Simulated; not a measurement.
# Eu2IGa, r2SCANh: a self-consistent calculation at fixed positions

Program: an electronic-structure code (development build), plane waves with its own PAW datasets. The cell is a known structure type with other elements put in, at an estimated volume. It was generated, and needn't be a real material.

## Input

Lengths are in Å, energies in eV and positions fractional. Keys for the starting density, mixing and convergence are left out.

```yaml
crystal:
  lattice:
    - [4.493198, 0.0, 0.0]
    - [-2.246599, 3.891224, 0.0]
    - [-2.246599, 1.297075, 7.711068]
  atoms:
    - { symbol: Eu, position: [0.2297, 0.7703, 0.6891] }
    - { symbol: Eu, position: [0.7703, 0.2297, 0.3109] }
    - { symbol: I, position: [0.0, 0.0, 0.0] }
    - { symbol: Ga, position: [0.5, 0.5, 0.5] }
kpoints:
  mp_grid: { grid: [3, 3, 1], shift: [0, 0, 0] }
magnetization:
  spin_polarized: false
scf:
  occupations: { method: methfessel_paxton, width: 0.016 }
hamiltonian:
  pseudopotentials: { kind: paw }
  xc: r2scanh
basis:
  ecutwfc: 500
```

## Result

The hybrid ran on the mesh above. Its free energy and density were then corrected to a 5×5×3 mesh, by adding the change that an r2SCAN run showed between the two meshes.

- Free energy: -28863.8466 eV per cell, -7215.9617 eV per atom (its zero depends on the PAW datasets)
- Valence electrons: 64
- k-points at the start of the run: 4
- Spin: not polarised

Electrons near each atom are the smooth valence density's integral over a sphere (radii in Å: Eu 1.40, I 1.40, Ga 1.40). The spheres may overlap, only waves up to 11 Å⁻¹ are summed, and the values aren't ionic charges.

| Atom | Electrons |
|---|---|
| Eu 1 | 14.57 |
| Eu 2 | 14.57 |
| I 3 | 15.11 |
| Ga 4 | 12.24 |

Long-wave Fourier components of the smooth valence density, as its integral over the cell times exp(-iG·r), in electrons:

| h k l | d, Å | Re | Im |
|---|---|---|---|
| 0 0 1 | 7.711 | -8.29 | 0.00 |
| 0 0 2 | 3.856 | 6.09 | 0.00 |
| 0 1 0 | 3.837 | 4.65 | 0.00 |
| 1 0 0 | 3.837 | 4.65 | 0.00 |
| 1 -1 -1 | 3.837 | 4.65 | 0.00 |
| 0 1 1 | 3.688 | 0.48 | 0.00 |
| 1 0 -1 | 3.688 | 0.48 | 0.00 |
| 1 -1 0 | 3.688 | 0.48 | 0.00 |
| 1 0 1 | 3.228 | 37.9 | 0.00 |
| 0 1 -1 | 3.228 | 37.9 | 0.00 |
| 1 -1 -2 | 3.228 | 37.9 | 0.00 |
| 0 1 2 | 2.978 | 12.3 | 0.00 |
| 1 0 -2 | 2.978 | 12.3 | 0.00 |
| 1 -1 1 | 2.978 | 12.3 | 0.00 |

This state isn't known to be the ground state.
